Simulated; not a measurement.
# Er4As4Te4, a composed functional: a self-consistent calculation at fixed positions

Program: an electronic-structure code (development build), plane waves with its own PAW datasets. The cell is disordered. It was generated, and needn't be a real material.

## Input

Lengths are in Å, energies in eV and positions fractional. Keys for the starting density, mixing and convergence are left out.

```yaml
crystal:
  lattice:
    - [6.505677, 0.441333, -1.206146]
    - [-1.122151, 6.383947, -2.013372]
    - [-1.630159, -0.507159, 7.512919]
  atoms:
    - { symbol: Er, position: [0.880342, 0.821572, 0.932107] }
    - { symbol: Er, position: [0.447436, 0.440762, 0.581628] }
    - { symbol: Er, position: [0.261245, 0.507433, 0.974991] }
    - { symbol: Er, position: [0.302716, 0.905932, 0.387022] }
    - { symbol: As, position: [0.248918, 0.184874, 0.149372] }
    - { symbol: As, position: [0.698994, 0.454073, 0.993029] }
    - { symbol: As, position: [0.042683, 0.485671, 0.283082] }
    - { symbol: As, position: [0.686695, 0.55778, 0.339818] }
    - { symbol: Te, position: [0.947467, 0.331744, 0.52426] }
    - { symbol: Te, position: [0.758877, 0.145825, 0.722775] }
    - { symbol: Te, position: [0.073504, 0.92505, 0.662172] }
    - { symbol: Te, position: [0.460402, 0.930276, 0.978862] }
kpoints:
  mp_grid: { grid: [3, 3, 3], shift: [0.0, 0.0, 0.5] }
magnetization:
  spin_polarized: false
scf:
  occupations: { method: fermi_dirac }
  lower_state_search: "off"
hamiltonian:
  pseudopotentials: { kind: paw }
  xc: { exchange: rpbe, correlation: lda }
basis:
  ecutwfc: 420
```

## Result

- Free energy: -96495.3615 eV per cell, -8041.2801 eV per atom (its zero depends on the PAW datasets)
- Energy extrapolated to zero smearing: -96494.3163 eV per cell
- Valence electrons: 212
- k-points at the start of the run: 14
- Spin: not polarised

Electrons near each atom are the smooth valence density's integral over a sphere (radii in Å: Er 1.40, As 1.40, Te 1.40). The spheres may overlap, only waves up to 11 Å⁻¹ are summed, and the values aren't ionic charges.

| Atom | Electrons |
|---|---|
| Er 1 | 20.14 |
| Er 2 | 20.14 |
| Er 3 | 20.13 |
| Er 4 | 20.10 |
| As 5 | 14.27 |
| As 6 | 14.30 |
| As 7 | 14.30 |
| As 8 | 14.12 |
| Te 9 | 14.29 |
| Te 10 | 14.41 |
| Te 11 | 14.32 |
| Te 12 | 14.30 |

Long-wave Fourier components of the smooth valence density, as its integral over the cell times exp(-iG·r), in electrons:

| h k l | d, Å | Re | Im |
|---|---|---|---|
| 0 0 1 | 6.613 | 7.25 | 2.63 |
| 0 1 0 | 6.318 | -20.0 | -1.30 |
| 1 0 0 | 5.993 | 4.38 | -14.0 |
| 1 0 -1 | 5.851 | 19.8 | 0.69 |
| 0 1 -1 | 5.722 | 0.36 | -1.61 |
| 1 -1 0 | 4.840 | 6.12 | -13.5 |
| 1 1 -1 | 4.608 | 11.9 | -9.93 |
| 1 -1 -1 | 4.034 | 24.1 | -6.31 |
| 1 1 0 | 3.981 | 9.11 | -8.40 |
| 0 1 1 | 3.913 | 4.23 | 30.6 |
| 1 -1 1 | 3.788 | -3.41 | 20.0 |
| 1 0 1 | 3.721 | -22.8 | 6.72 |
| 1 0 -2 | 3.620 | -7.43 | -9.75 |
| 1 1 -2 | 3.608 | -12.5 | 18.5 |

This state isn't known to be the ground state.
